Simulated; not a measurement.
# InAu2Tb, PBE: a self-consistent calculation at fixed positions

Program: an electronic-structure code (development build), plane waves with its own PAW datasets. The cell is a known structure type with other elements put in, at an estimated volume. It was generated, and needn't be a real material.

## Input

Lengths are in Å, energies in eV and positions fractional. Keys for the starting density, mixing and convergence are left out.

```yaml
crystal:
  lattice:
    - [0.0, 3.459965, 3.459965]
    - [3.459965, 0.0, 3.459965]
    - [3.459965, 3.459965, 0.0]
  atoms:
    - { symbol: In, position: [0.0, 0.0, 0.0] }
    - { symbol: Au, position: [0.25, 0.25, 0.25] }
    - { symbol: Au, position: [0.75, 0.75, 0.75] }
    - { symbol: Tb, position: [0.5, 0.5, 0.5] }
kpoints:
  mp_grid: { grid: [5, 5, 5], shift: [0.0, 0.0, 0.0] }
magnetization:
  spin_polarized: false
scf:
  occupations: { method: fermi_dirac }
  lower_state_search: "off"
hamiltonian:
  pseudopotentials: { kind: paw }
  xc: pbe
basis:
  ecutwfc: 420
```

## Result

- Free energy: -41837.8304 eV per cell, -10459.4576 eV per atom (its zero depends on the PAW datasets)
- Energy extrapolated to zero smearing: -41837.3997 eV per cell
- Valence electrons: 70
- k-points at the start of the run: 10
- Spin: not polarised

Electrons near each atom are the smooth valence density's integral over a sphere (radii in Å: In 1.40, Au 1.40, Tb 1.40). The spheres may overlap, only waves up to 11 Å⁻¹ are summed, and the values aren't ionic charges.

| Atom | Electrons |
|---|---|
| In 1 | 11.47 |
| Au 2 | 17.90 |
| Au 3 | 17.90 |
| Tb 4 | 16.94 |

Long-wave Fourier components of the smooth valence density, as its integral over the cell times exp(-iG·r), in electrons:

| h k l | d, Å | Re | Im |
|---|---|---|---|
| 0 0 1 | 3.995 | -4.68 | 0.00 |
| 0 1 0 | 3.995 | -4.68 | 0.00 |
| 1 0 0 | 3.995 | -4.68 | 0.00 |
| 1 1 1 | 3.995 | -4.68 | 0.00 |
| 0 1 1 | 3.460 | -4.93 | 0.00 |
| 1 0 1 | 3.460 | -4.93 | 0.00 |
| 1 1 0 | 3.460 | -4.93 | 0.00 |
| 0 1 -1 | 2.447 | 34.7 | 0.00 |
| 1 0 -1 | 2.447 | 34.7 | 0.00 |
| 1 1 2 | 2.447 | 34.7 | 0.00 |
| 1 2 1 | 2.447 | 34.7 | 0.00 |
| 1 -1 0 | 2.447 | 34.7 | 0.00 |
| 2 1 1 | 2.447 | 34.7 | 0.00 |
| 1 1 -1 | 2.086 | -3.13 | 0.00 |

This state isn't known to be the ground state.
